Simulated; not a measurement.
# Ge4Mn4Y4, r2SCAN +U: a self-consistent calculation at fixed positions

Program: an electronic-structure code (development build), plane waves with its own PAW datasets. The cell is a known structure type with other elements put in, at an estimated volume. It was generated, and needn't be a real material.

## Input

Lengths are in Å, energies in eV and positions fractional. Keys for the starting density, mixing and convergence are left out.

```yaml
crystal:
  lattice:
    - [6.979538, 0.0, 0.0]
    - [0.0, 4.06057, 0.0]
    - [0.0, 0.0, 8.025923]
  atoms:
    - { symbol: Ge, position: [0.277, 0.25, 0.375] }
    - { symbol: Ge, position: [0.223, 0.75, 0.875] }
    - { symbol: Ge, position: [0.777, 0.25, 0.125] }
    - { symbol: Ge, position: [0.723, 0.75, 0.625] }
    - { symbol: Mn, position: [0.116, 0.25, 0.0803] }
    - { symbol: Mn, position: [0.384, 0.75, 0.5803] }
    - { symbol: Mn, position: [0.616, 0.25, 0.4197] }
    - { symbol: Mn, position: [0.884, 0.75, 0.9197] }
    - { symbol: "Y", position: [0.022, 0.25, 0.676] }
    - { symbol: "Y", position: [0.478, 0.75, 0.176] }
    - { symbol: "Y", position: [0.522, 0.25, 0.824] }
    - { symbol: "Y", position: [0.978, 0.75, 0.324] }
kpoints:
  mp_grid: { grid: [3, 5, 3], shift: [0.0, 0.5, 0.5] }
magnetization:
  spin_polarized: false
scf:
  occupations: { method: fermi_dirac }
  lower_state_search: "off"
hamiltonian:
  pseudopotentials: { kind: paw }
  xc: r2scan
  hubbard:
    projectors: all-electron-ortho-atomic
    sites: [{ species: Mn, l: d, u_eff: 3.75 }]
basis:
  ecutwfc: 500
```

## Result

- Free energy: -48254.9526 eV per cell, -4021.2461 eV per atom (its zero depends on the PAW datasets)
- Energy extrapolated to zero smearing: -48254.8509 eV per cell
- Valence electrons: 160
- k-points at the start of the run: 12
- Spin: not polarised

Electrons near each atom are the smooth valence density's integral over a sphere (radii in Å: Ge 1.40, Mn 1.40, Y 1.40). The spheres may overlap, only waves up to 11 Å⁻¹ are summed, and the values aren't ionic charges.

| Atom | Electrons |
|---|---|
| Ge 1 | 13.25 |
| Ge 2 | 13.25 |
| Ge 3 | 13.25 |
| Ge 4 | 13.25 |
| Mn 5 | 14.42 |
| Mn 6 | 14.42 |
| Mn 7 | 14.42 |
| Mn 8 | 14.42 |
| Y 9 | 8.90 |
| Y 10 | 8.90 |
| Y 11 | 8.90 |
| Y 12 | 8.90 |

Eigenvalues of the Hubbard occupation matrices (for one spin):

- Mn 5 3d: 0.10 0.16 0.86 0.89 0.90
- Mn 6 3d: 0.10 0.16 0.86 0.89 0.90
- Mn 7 3d: 0.10 0.16 0.86 0.89 0.90
- Mn 8 3d: 0.10 0.16 0.86 0.89 0.90

Long-wave Fourier components of the smooth valence density, as the integral over the cell of the density times exp(-iG·r), in electrons:

| h k l | d, Å | Re | Im |
|---|---|---|---|
| 1 0 1 | 5.267 | 25.4 | 0.00 |
| 1 0 -1 | 5.267 | 25.4 | 0.00 |
| 0 0 2 | 4.013 | 8.93 | 0.00 |
| 0 1 1 | 3.623 | -30.1 | 0.00 |
| 0 1 -1 | 3.623 | 30.1 | 0.00 |
| 2 0 0 | 3.490 | -11.0 | 0.00 |
| 1 0 2 | 3.479 | 13.3 | 0.00 |
| 1 0 -2 | 3.479 | -13.3 | 0.00 |
| 1 1 1 | 3.216 | 4.30 | 0.00 |
| 1 1 -1 | 3.216 | 4.30 | 0.00 |
| 1 -1 1 | 3.216 | -4.30 | 0.00 |
| 1 -1 -1 | 3.216 | -4.30 | 0.00 |
| 2 0 1 | 3.200 | -5.81 | 0.00 |
| 2 0 -1 | 3.200 | 5.81 | 0.00 |

A later search on this cell and these settings reached a state 1.3 meV per atom lower, so the state above isn't the ground state. Spin polarisation was switched off, and a magnetic state may lie much lower.
